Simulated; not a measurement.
# O6Ba2Te2, PBE: a self-consistent calculation at fixed positions

Program: an electronic-structure code (development build), plane waves with its own PAW datasets. The cell is strained, with displaced atoms. It was generated, and needn't be a real material.

## Input

Lengths are in Å, energies in eV and positions fractional. Keys for the starting density, mixing and convergence are left out.

```yaml
crystal:
  lattice:
    - [4.569422, 0.016835, -0.017286]
    - [0.021595, 5.909696, -0.129644]
    - [-2.003652, -0.155953, 6.630903]
  atoms:
    - { symbol: O, position: [0.182068, 0.027293, 0.336366] }
    - { symbol: O, position: [0.832088, 0.515368, 0.673518] }
    - { symbol: O, position: [0.822446, 0.983931, 0.675042] }
    - { symbol: O, position: [0.178673, 0.490483, 0.314363] }
    - { symbol: O, position: [0.656172, 0.254167, 0.121374] }
    - { symbol: O, position: [0.365981, 0.749637, 0.891443] }
    - { symbol: Ba, position: [0.322593, 0.246879, 0.684893] }
    - { symbol: Ba, position: [0.667042, 0.752197, 0.31388] }
    - { symbol: Te, position: [0.082461, 0.242045, 0.148983] }
    - { symbol: Te, position: [0.933697, 0.746299, 0.852279] }
kpoints:
  mp_grid: { grid: [4, 3, 3], shift: [0.5, 0.0, 0.5] }
magnetization:
  spin_polarized: false
scf:
  occupations: { method: fermi_dirac }
  lower_state_search: "off"
hamiltonian:
  pseudopotentials: { kind: paw }
  xc: pbe
basis:
  ecutwfc: 420
```

## Result

- Free energy: -29267.3810 eV per cell, -2926.7381 eV per atom (its zero depends on the PAW datasets)
- Energy extrapolated to zero smearing: -29267.3810 eV per cell
- Valence electrons: 88
- k-points at the start of the run: 18
- Spin: not polarised

Electrons near each atom are the smooth valence density's integral over a sphere (radii in Å: O 0.95, Ba 1.40, Te 1.40). The spheres may overlap, only waves up to 11 Å⁻¹ are summed, and the values aren't ionic charges.

| Atom | Electrons |
|---|---|
| O 1 | 5.79 |
| O 2 | 5.81 |
| O 3 | 5.73 |
| O 4 | 5.79 |
| O 5 | 5.68 |
| O 6 | 5.67 |
| Ba 7 | 7.37 |
| Ba 8 | 7.36 |
| Te 9 | 15.12 |
| Te 10 | 15.04 |

Long-wave Fourier components of the smooth valence density, as the integral over the cell of the density times exp(-iG·r), in electrons:

| h k l | d, Å | Re | Im |
|---|---|---|---|
| 0 0 1 | 6.618 | 8.61 | -0.44 |
| 0 1 0 | 5.905 | 0.38 | -0.18 |
| 0 1 -1 | 4.507 | 16.9 | 0.66 |
| 1 0 0 | 4.369 | 18.6 | -1.01 |
| 0 1 1 | 4.312 | -17.9 | 0.39 |
| 1 0 -1 | 4.266 | 15.9 | -1.20 |
| 1 -1 0 | 3.522 | 11.2 | 0.01 |
| 1 1 0 | 3.502 | -11.4 | -0.66 |
| 1 1 -1 | 3.496 | 19.7 | 0.42 |
| 1 -1 -1 | 3.421 | -19.1 | 1.16 |
| 0 0 2 | 3.309 | -21.1 | -0.19 |
| 1 0 1 | 3.236 | -7.10 | 0.46 |
| 1 0 -2 | 3.113 | -15.7 | 0.40 |
| 0 2 0 | 2.953 | -16.3 | -2.12 |

This state isn't known to be the ground state.
